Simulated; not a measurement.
# RePtO6Sr2, a composed functional: a self-consistent calculation at fixed positions

Program: an electronic-structure code (development build), plane waves with its own PAW datasets. The cell is a known structure type with other elements put in, at an estimated volume. It was generated, and needn't be a real material.

## Input

Lengths are in Å, energies in eV and positions fractional. Keys for the starting density, mixing and convergence are left out.

```yaml
crystal:
  lattice:
    - [0.0, 5.55989028, 0.0]
    - [5.55989028, 0.0, 0.0]
    - [2.77994514, 2.77994514, -3.96943776]
  atoms:
    - { symbol: Re, position: [0.5, 0.5, 0.0] }
    - { symbol: Pt, position: [0.0, 0.0, 0.0] }
    - { symbol: O, position: [0.2277, 0.2861, 0.0] }
    - { symbol: O, position: [0.2861, 0.7723, 0.0] }
    - { symbol: O, position: [0.7723, 0.7139, 0.0] }
    - { symbol: O, position: [0.7139, 0.2277, 0.0] }
    - { symbol: O, position: [0.2571, 0.2571, 0.4858] }
    - { symbol: O, position: [0.7429, 0.7429, 0.5142] }
    - { symbol: Sr, position: [0.75, 0.25, 0.5] }
    - { symbol: Sr, position: [0.25, 0.75, 0.5] }
kpoints:
  mp_grid: { grid: [4, 4, 5], shift: [0.5, 0.5, 0.5] }
magnetization:
  spin_polarized: false
scf:
  occupations: { method: fermi_dirac, width: 0.0185 }
  lower_state_search: "off"
hamiltonian:
  pseudopotentials: { kind: paw }
  xc: { exchange: b88, correlation: lda }
basis:
  ecutwfc: 420
```

## Result

- Free energy: -34309.0905 eV per cell, -3430.9090 eV per atom (its zero depends on the PAW datasets)
- Energy extrapolated to zero smearing: -34309.0851 eV per cell
- Valence electrons: 89
- k-points at the start of the run: 40
- Spin: not polarised

Electrons near each atom are the smooth valence density's integral over a sphere (radii in Å: Re 1.40, Pt 1.40, O 0.95, Sr 1.40). The spheres may overlap, only waves up to 11 Å⁻¹ are summed, and the values aren't ionic charges.

| Atom | Electrons |
|---|---|
| Re 1 | 14.72 |
| Pt 2 | 17.46 |
| O 3 | 5.82 |
| O 4 | 5.82 |
| O 5 | 5.82 |
| O 6 | 5.82 |
| O 7 | 5.82 |
| O 8 | 5.82 |
| Sr 9 | 8.06 |
| Sr 10 | 8.06 |

Long-wave Fourier components of the smooth valence density, as its integral over the cell times exp(-iG·r), in electrons:

| h k l | d, Å | Re | Im |
|---|---|---|---|
| 0 1 0 | 4.554 | 1.61 | 0.00 |
| 0 1 1 | 4.554 | 1.61 | 0.00 |
| 1 0 0 | 4.554 | 1.60 | 0.00 |
| 1 0 1 | 4.554 | 1.61 | 0.00 |
| 0 0 1 | 3.969 | 21.5 | 0.00 |
| 1 1 1 | 3.931 | 20.7 | 0.00 |
| 1 -1 0 | 3.931 | 20.7 | 0.00 |
| 1 1 0 | 2.793 | 16.9 | 0.00 |
| 1 1 2 | 2.793 | 16.9 | 0.00 |
| 1 -1 1 | 2.793 | 16.9 | 0.00 |
| 1 -1 -1 | 2.793 | 16.9 | 0.00 |
| 0 2 1 | 2.780 | 18.5 | 0.00 |
| 2 0 1 | 2.780 | 18.5 | 0.00 |
| 0 1 2 | 2.389 | 2.65 | 0.00 |

This state isn't known to be the ground state.
